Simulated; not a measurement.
# CsHgF3, PBEsol with spin-orbit coupling: a self-consistent calculation at fixed positions

Program: an electronic-structure code (development build), plane waves with its own PAW datasets. The cell is a known structure type with other elements put in, then strained and with its atoms displaced. It was generated, and needn't be a real material.

## Input

Lengths are in Å, energies in eV and positions fractional. Keys for the starting density, mixing and convergence are left out.

```yaml
crystal:
  lattice:
    - [4.437079, -0.016395, 0.004299]
    - [-0.016395, 4.448934, 0.002051]
    - [0.004299, 0.002051, 4.46013]
  atoms:
    - { symbol: Cs, position: [0.03392, 0.992746, 0.012726] }
    - { symbol: Hg, position: [0.484604, 0.514861, 0.511195] }
    - { symbol: F, position: [0.014154, 0.42661, 0.516411] }
    - { symbol: F, position: [0.475011, 0.987402, 0.50553] }
    - { symbol: F, position: [0.471127, 0.498295, 0.029] }
kpoints:
  mp_grid: { grid: [4, 4, 4], shift: [0.5, 0.0, 0.0] }
magnetization:
  noncollinear: true
  spin_orbit: true
scf:
  occupations: { method: fermi_dirac }
hamiltonian:
  pseudopotentials: { kind: paw_fr }
  xc: pbesol
basis:
  ecutwfc: 420
```

## Result

- Free energy: -21700.2894 eV per cell, -4340.0579 eV per atom (its zero depends on the PAW datasets)
- Energy extrapolated to zero smearing: -21700.2886 eV per cell
- Valence electrons: 50
- k-points at the start of the run: 32
- Spin: spinor wavefunctions, with every site's spin moment under 0.01 μB

Electrons near each atom are the smooth valence density's integral over a sphere (radii in Å: Cs 1.40, Hg 1.40, F 0.96). The spheres may overlap, only waves up to 11 Å⁻¹ are summed, and the values aren't ionic charges.

| Atom | Electrons |
|---|---|
| Cs 1 | 6.70 |
| Hg 2 | 18.59 |
| F 3 | 6.67 |
| F 4 | 6.68 |
| F 5 | 6.68 |

Long-wave Fourier components of the smooth valence density, as the integral over the cell of the density times exp(-iG·r), in electrons:

| h k l | d, Å | Re | Im |
|---|---|---|---|
| 0 0 1 | 4.460 | -16.9 | 0.42 |
| 0 1 0 | 4.449 | -16.1 | -0.69 |
| 1 0 0 | 4.437 | -16.7 | -5.32 |
| 1 -1 0 | 3.153 | 11.0 | 5.06 |
| 0 1 1 | 3.151 | 10.2 | 0.46 |
| 1 0 1 | 3.149 | 10.5 | 1.14 |
| 0 1 -1 | 3.148 | 9.84 | 1.42 |
| 1 0 -1 | 3.143 | 10.6 | 0.70 |
| 1 1 0 | 3.130 | 10.9 | -2.80 |
| 1 -1 1 | 2.576 | 5.08 | -4.84 |
| 1 -1 -1 | 2.574 | 5.65 | -3.03 |
| 1 1 1 | 2.564 | 5.81 | 2.63 |
| 1 1 -1 | 2.560 | 5.06 | 4.46 |
| 0 0 2 | 2.230 | 23.2 | -4.28 |

This state isn't known to be the ground state.
